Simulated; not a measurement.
# S8Ag6F2, r2SCAN: a self-consistent calculation at fixed positions

Program: an electronic-structure code (development build), plane waves with its own PAW datasets. The cell is a known structure type with other elements put in, then strained and with its atoms displaced. It was generated, and needn't be a real material.

## Input

Lengths are in Å, energies in eV and positions fractional. Keys for the starting density, mixing and convergence are left out.

```yaml
crystal:
  lattice:
    - [6.932281, 0.002456, 0.092483]
    - [0.002456, 6.669537, -0.061256]
    - [0.092483, -0.061256, 6.729865]
  atoms:
    - { symbol: S, position: [0.35416, 0.383825, 0.359636] }
    - { symbol: S, position: [0.859418, 0.157535, 0.137425] }
    - { symbol: S, position: [0.657632, 0.641592, 0.340928] }
    - { symbol: S, position: [0.187129, 0.86442, 0.141516] }
    - { symbol: S, position: [0.334862, 0.652618, 0.657211] }
    - { symbol: S, position: [0.835104, 0.853423, 0.878386] }
    - { symbol: S, position: [0.657086, 0.357905, 0.646486] }
    - { symbol: S, position: [0.149954, 0.149606, 0.872785] }
    - { symbol: Ag, position: [0.515285, 0.243115, 0.984741] }
    - { symbol: Ag, position: [0.764879, 0.001455, 0.51227] }
    - { symbol: Ag, position: [0.490544, 0.741036, 0.005453] }
    - { symbol: Ag, position: [0.25402, 0.027181, 0.507669] }
    - { symbol: Ag, position: [0.013819, 0.504795, 0.254492] }
    - { symbol: Ag, position: [0.993703, 0.478834, 0.764729] }
    - { symbol: F, position: [0.020394, 0.969782, 0.983294] }
    - { symbol: F, position: [0.472463, 0.489966, 0.521257] }
kpoints:
  mp_grid: { grid: [3, 3, 3], shift: [0.5, 0.0, 0.0] }
magnetization:
  spin_polarized: false
scf:
  occupations: { method: fermi_dirac }
  lower_state_search: "off"
hamiltonian:
  pseudopotentials: { kind: paw }
  xc: r2scan
basis:
  ecutwfc: 500
```

## Result

- Free energy: -54465.5240 eV per cell, -3404.0953 eV per atom (its zero depends on the PAW datasets)
- Energy extrapolated to zero smearing: -54465.4141 eV per cell
- Valence electrons: 176
- k-points at the start of the run: 14
- Spin: not polarised

Electrons near each atom are the smooth valence density's integral over a sphere (radii in Å: S 1.32, Ag 1.40, F 0.96). The spheres may overlap, only waves up to 11 Å⁻¹ are summed, and the values aren't ionic charges.

| Atom | Electrons |
|---|---|
| S 1 | 6.24 |
| S 2 | 5.28 |
| S 3 | 5.23 |
| S 4 | 5.57 |
| S 5 | 5.64 |
| S 6 | 5.71 |
| S 7 | 5.48 |
| S 8 | 5.75 |
| Ag 9 | 17.89 |
| Ag 10 | 17.86 |
| Ag 11 | 18.01 |
| Ag 12 | 17.88 |
| Ag 13 | 17.90 |
| Ag 14 | 17.92 |
| F 15 | 7.08 |
| F 16 | 7.13 |

Long-wave Fourier components of the smooth valence density, as its integral over the cell times exp(-iG·r), in electrons:

| h k l | d, Å | Re | Im |
|---|---|---|---|
| 1 0 0 | 6.930 | 0.75 | -2.46 |
| 0 0 1 | 6.727 | 2.95 | 4.03 |
| 0 1 0 | 6.669 | -1.32 | -3.79 |
| 1 0 1 | 4.894 | -10.6 | 0.20 |
| 1 1 0 | 4.808 | -6.12 | -0.67 |
| 1 -1 0 | 4.803 | -7.93 | 2.31 |
| 0 1 -1 | 4.780 | -12.6 | 1.78 |
| 1 0 -1 | 4.763 | -5.87 | 1.81 |
| 0 1 1 | 4.693 | -2.59 | 6.24 |
| 1 -1 1 | 3.969 | -4.92 | -1.00 |
| 1 1 1 | 3.922 | 2.96 | -1.35 |
| 1 1 -1 | 3.901 | 1.94 | -4.06 |
| 1 -1 -1 | 3.851 | -7.03 | -2.20 |
| 2 0 0 | 3.465 | 27.3 | 2.04 |

This state isn't known to be the ground state.
